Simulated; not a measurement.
# Sn6Y10, r2SCAN: a self-consistent calculation at fixed positions

Program: an electronic-structure code (development build), plane waves with its own PAW datasets. The cell is a slab in vacuum. It was generated, and needn't be a real material.

## Input

Lengths are in Å, energies in eV and positions fractional. Keys for the starting density, mixing and convergence are left out.

```yaml
crystal:
  lattice:
    - [6.455047, 0.0, 0.0]
    - [0.000628, -8.791118, 0.0]
    - [0.0, 0.0, 15.666005]
  atoms:
    - { symbol: Sn, position: [0.267379, 0.618426, 0.359622] }
    - { symbol: Sn, position: [0.761745, 0.241858, 0.363954] }
    - { symbol: Sn, position: [0.237656, 0.556526, 0.060663] }
    - { symbol: Sn, position: [0.746864, 0.733422, 0.24573] }
    - { symbol: Sn, position: [0.225149, 0.110138, 0.239549] }
    - { symbol: Sn, position: [0.764475, 0.320936, 0.063792] }
    - { symbol: "Y", position: [0.247494, 0.808581, 0.175088] }
    - { symbol: "Y", position: [0.747337, 0.062824, 0.184927] }
    - { symbol: "Y", position: [0.251492, 0.199109, 0.060946] }
    - { symbol: "Y", position: [0.748957, 0.566883, 0.419857] }
    - { symbol: "Y", position: [0.243264, 0.31018, 0.429849] }
    - { symbol: "Y", position: [0.740105, 0.694255, 0.0548] }
    - { symbol: "Y", position: [0.005928, 0.446872, 0.236997] }
    - { symbol: "Y", position: [0.497375, 0.93421, 0.379901] }
    - { symbol: "Y", position: [0.01268, 0.939853, 0.381764] }
    - { symbol: "Y", position: [0.502482, 0.423081, 0.21334] }
kpoints:
  mp_grid: { grid: [3, 2, 1], shift: [0.0, 0.0, 0.0] }
magnetization:
  spin_polarized: false
scf:
  occupations: { method: fermi_dirac }
  lower_state_search: "off"
hamiltonian:
  pseudopotentials: { kind: paw }
  xc: r2scan
basis:
  ecutwfc: 500
```

## Result

- Free energy: -74833.4908 eV per cell, -4677.0932 eV per atom (its zero depends on the PAW datasets)
- Energy extrapolated to zero smearing: -74833.2377 eV per cell
- Valence electrons: 194
- k-points at the start of the run: 4
- Spin: not polarised

Electrons near each atom are the smooth valence density's integral over a sphere (radii in Å: Sn 1.40, Y 1.40). The spheres may overlap, only waves up to 11 Å⁻¹ are summed, and the values aren't ionic charges.

| Atom | Electrons |
|---|---|
| Sn 1 | 12.45 |
| Sn 2 | 12.42 |
| Sn 3 | 12.35 |
| Sn 4 | 12.49 |
| Sn 5 | 12.52 |
| Sn 6 | 12.33 |
| Y 7 | 8.86 |
| Y 8 | 8.83 |
| Y 9 | 8.77 |
| Y 10 | 8.79 |
| Y 11 | 8.76 |
| Y 12 | 8.71 |
| Y 13 | 8.93 |
| Y 14 | 8.86 |
| Y 15 | 8.87 |
| Y 16 | 8.90 |

Long-wave Fourier components of the smooth valence density, as its integral over the cell times exp(-iG·r), in electrons:

| h k l | d, Å | Re | Im |
|---|---|---|---|
| 0 0 1 | 15.666 | 6.68 | -131 |
| 0 1 0 | 8.791 | -18.2 | -6.82 |
| 0 0 2 | 7.833 | -15.3 | 6.18 |
| 0 1 1 | 7.667 | -11.7 | 1.34 |
| 0 1 -1 | 7.667 | -8.96 | -8.10 |
| 1 0 0 | 6.455 | 2.97 | -0.90 |
| 1 0 1 | 5.968 | -0.08 | -2.47 |
| 1 0 -1 | 5.968 | 0.24 | 1.66 |
| 0 1 2 | 5.848 | -19.0 | -1.86 |
| 0 1 -2 | 5.848 | -12.3 | -12.5 |
| 0 0 3 | 5.222 | 17.8 | -35.7 |
| 1 1 0 | 5.203 | 0.87 | -4.09 |
| 1 -1 0 | 5.203 | 0.47 | 2.78 |
| 1 0 2 | 4.981 | -2.41 | -0.08 |

This state isn't known to be the ground state.
